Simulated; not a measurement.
# Pu2O4, r2SCAN: a self-consistent calculation at fixed positions

Program: an electronic-structure code (development build), plane waves with its own PAW datasets. The cell is a known structure type with other elements put in, at an estimated volume. It was generated, and needn't be a real material.

## Input

Lengths are in Å, energies in eV and positions fractional. Keys for the starting density, mixing and convergence are left out.

```yaml
crystal:
  lattice:
    - [2.74077148, 2.74077148, 0.0]
    - [-2.74077148, 2.74077148, 0.0]
    - [0.0, 0.0, 5.48154297]
  atoms:
    - { symbol: Pu, position: [0.0, 0.0, 0.0], spin: 4.0 }
    - { symbol: Pu, position: [0.5, 0.5, 0.5], spin: 4.0 }
    - { symbol: O, position: [0.5, 0.0, 0.25] }
    - { symbol: O, position: [0.0, 0.5, 0.75] }
    - { symbol: O, position: [0.5, 0.0, 0.75] }
    - { symbol: O, position: [0.0, 0.5, 0.25] }
kpoints:
  mp_grid: { grid: [5, 5, 4], shift: [0.0, 0.0, 0.5] }
magnetization:
  spin_polarized: true
scf:
  occupations: { method: fermi_dirac }
hamiltonian:
  pseudopotentials: { kind: paw }
  xc: r2scan
basis:
  ecutwfc: 500
```

## Result

- Free energy: -32442.2553 eV per cell, -5407.0426 eV per atom (its zero depends on the PAW datasets)
- Energy extrapolated to zero smearing: -32442.2506 eV per cell
- Valence electrons: 56
- k-points at the start of the run: 50 (the crystal's symmetry wasn't imposed)
- Spin: collinear
- Total spin moment of the cell: about 8.0 μB

Electrons near each atom are the smooth valence density's integral over a sphere (radii in Å: Pu 1.40, O 0.95). The spheres may overlap, only waves up to 11 Å⁻¹ are summed, and the values aren't ionic charges. The spin moments are the program's own, from other spheres that don't overlap.

| Atom | Electrons | Spin moment, μB |
|---|---|---|
| Pu 1 | 13.12 | 3.71 |
| Pu 2 | 13.12 | 3.71 |
| O 3 | 5.73 | -0.04 |
| O 4 | 5.73 | -0.04 |
| O 5 | 5.73 | -0.04 |
| O 6 | 5.73 | -0.04 |

Long-wave Fourier components of the smooth valence density, as the integral over the cell of the density times exp(-iG·r), in electrons:

| h k l | d, Å | Re | Im |
|---|---|---|---|
| 0 1 1 | 3.165 | 15.8 | 0.00 |
| 0 1 -1 | 3.165 | 15.8 | 0.00 |
| 1 0 1 | 3.165 | 15.8 | 0.00 |
| 1 0 -1 | 3.165 | 15.8 | 0.00 |
| 0 0 2 | 2.741 | -4.18 | 0.00 |
| 1 1 0 | 2.741 | -4.19 | 0.00 |
| 1 -1 0 | 2.741 | -4.19 | 0.00 |
| 1 1 -1 | 2.451 | -0.02 | 0.00 |
| 1 -1 -1 | 2.451 | 0.02 | 0.00 |
| 1 1 2 | 1.938 | 17.9 | 0.00 |
| 1 1 -2 | 1.938 | 18.0 | 0.00 |
| 1 -1 2 | 1.938 | 17.9 | 0.00 |
| 1 -1 -2 | 1.938 | 18.0 | 0.00 |
| 0 2 0 | 1.938 | 17.9 | 0.00 |

A later search on this cell and these settings reached a state 1.1 meV per atom lower, so the state above isn't the ground state. An open f shell has many self-consistent states, and a run often ends in a higher one.
